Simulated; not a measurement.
# Bi6S6O4, a composed functional: a self-consistent calculation at fixed positions

Program: an electronic-structure code (development build), plane waves with its own PAW datasets. The cell is a slab in vacuum. It was generated, and needn't be a real material.

## Input

Lengths are in Å, energies in eV and positions fractional. Keys for the starting density, mixing and convergence are left out.

```yaml
crystal:
  lattice:
    - [4.084436, 0.0, 0.0]
    - [0.014328, -3.901501, 0.0]
    - [0.0, 0.0, 36.25227644]
  atoms:
    - { symbol: Bi, position: [0.493687, 0.451542, 0.67548447] }
    - { symbol: Bi, position: [0.115655, 0.977497, 0.23446804] }
    - { symbol: Bi, position: [0.514982, 0.462598, 0.50114453] }
    - { symbol: Bi, position: [0.968896, 0.97142, 0.40747281] }
    - { symbol: Bi, position: [0.567625, 0.496738, 0.29645716] }
    - { symbol: Bi, position: [0.967446, 0.983376, 0.6029692] }
    - { symbol: S, position: [0.560814, 0.474721, 0.57576209] }
    - { symbol: S, position: [0.034432, 0.00356, 0.3356205] }
    - { symbol: S, position: [0.472681, 0.480606, 0.41514881] }
    - { symbol: S, position: [0.950112, 0.986093, 0.50926121] }
    - { symbol: S, position: [0.008383, 0.955714, 0.76553197] }
    - { symbol: S, position: [0.032177, 0.002588, 0.71743697] }
    - { symbol: O, position: [0.478524, 0.99538, 0.63609114] }
    - { symbol: O, position: [0.984711, 0.452744, 0.63521133] }
    - { symbol: O, position: [0.061961, 0.409953, 0.26622009] }
    - { symbol: O, position: [0.551103, 0.94644, 0.26463719] }
kpoints:
  mp_grid: { grid: [5, 5, 1], shift: [0.5, 0.5, 0.0] }
magnetization:
  spin_polarized: false
scf:
  occupations: { method: fermi_dirac, width: 0.0668 }
  lower_state_search: "off"
hamiltonian:
  pseudopotentials: { kind: paw }
  xc: { exchange: b88, correlation: lda }
efield:
  axis: 3
  dipole_correction: true
  amplitude: -0.12
basis:
  ecutwfc: 420
```

## Result

- Free energy: -83071.4557 eV per cell, -5191.9660 eV per atom (its zero depends on the PAW datasets)
- Energy extrapolated to zero smearing: -83071.3957 eV per cell
- Valence electrons: 150
- k-points at the start of the run: 13
- Spin: not polarised

Electrons near each atom are the smooth valence density's integral over a sphere (radii in Å: Bi 1.40, S 1.32, O 0.95). The spheres may overlap, only waves up to 11 Å⁻¹ are summed, and the values aren't ionic charges.

| Atom | Electrons |
|---|---|
| Bi 1 | 12.57 |
| Bi 2 | 12.91 |
| Bi 3 | 12.71 |
| Bi 4 | 12.69 |
| Bi 5 | 12.70 |
| Bi 6 | 12.72 |
| S 7 | 5.37 |
| S 8 | 5.29 |
| S 9 | 5.33 |
| S 10 | 5.35 |
| S 11 | 5.70 |
| S 12 | 5.84 |
| O 13 | 5.64 |
| O 14 | 5.67 |
| O 15 | 5.74 |
| O 16 | 5.78 |

Long-wave Fourier components of the smooth valence density, as its integral over the cell times exp(-iG·r), in electrons:

| h k l | d, Å | Re | Im |
|---|---|---|---|
| 0 0 1 | 36.252 | -78.0 | -11.1 |
| 0 0 2 | 18.126 | -25.9 | -13.3 |
| 0 0 3 | 12.084 | 28.6 | 28.4 |
| 0 0 4 | 9.063 | 12.4 | 2.04 |
| 0 0 5 | 7.250 | -4.61 | -31.5 |
| 0 0 6 | 6.042 | -15.6 | 15.8 |
| 0 0 7 | 5.179 | -1.67 | 14.3 |
| 0 0 8 | 4.532 | 22.5 | -18.8 |
| 1 0 0 | 4.084 | 5.55 | 1.61 |
| 1 0 1 | 4.059 | -1.36 | -9.73 |
| 1 0 -1 | 4.059 | 5.79 | -4.46 |
| 0 0 9 | 4.028 | -20.8 | 8.93 |
| 1 0 2 | 3.985 | -7.63 | 12.0 |
| 1 0 -2 | 3.985 | -4.67 | 5.86 |

This state isn't known to be the ground state.
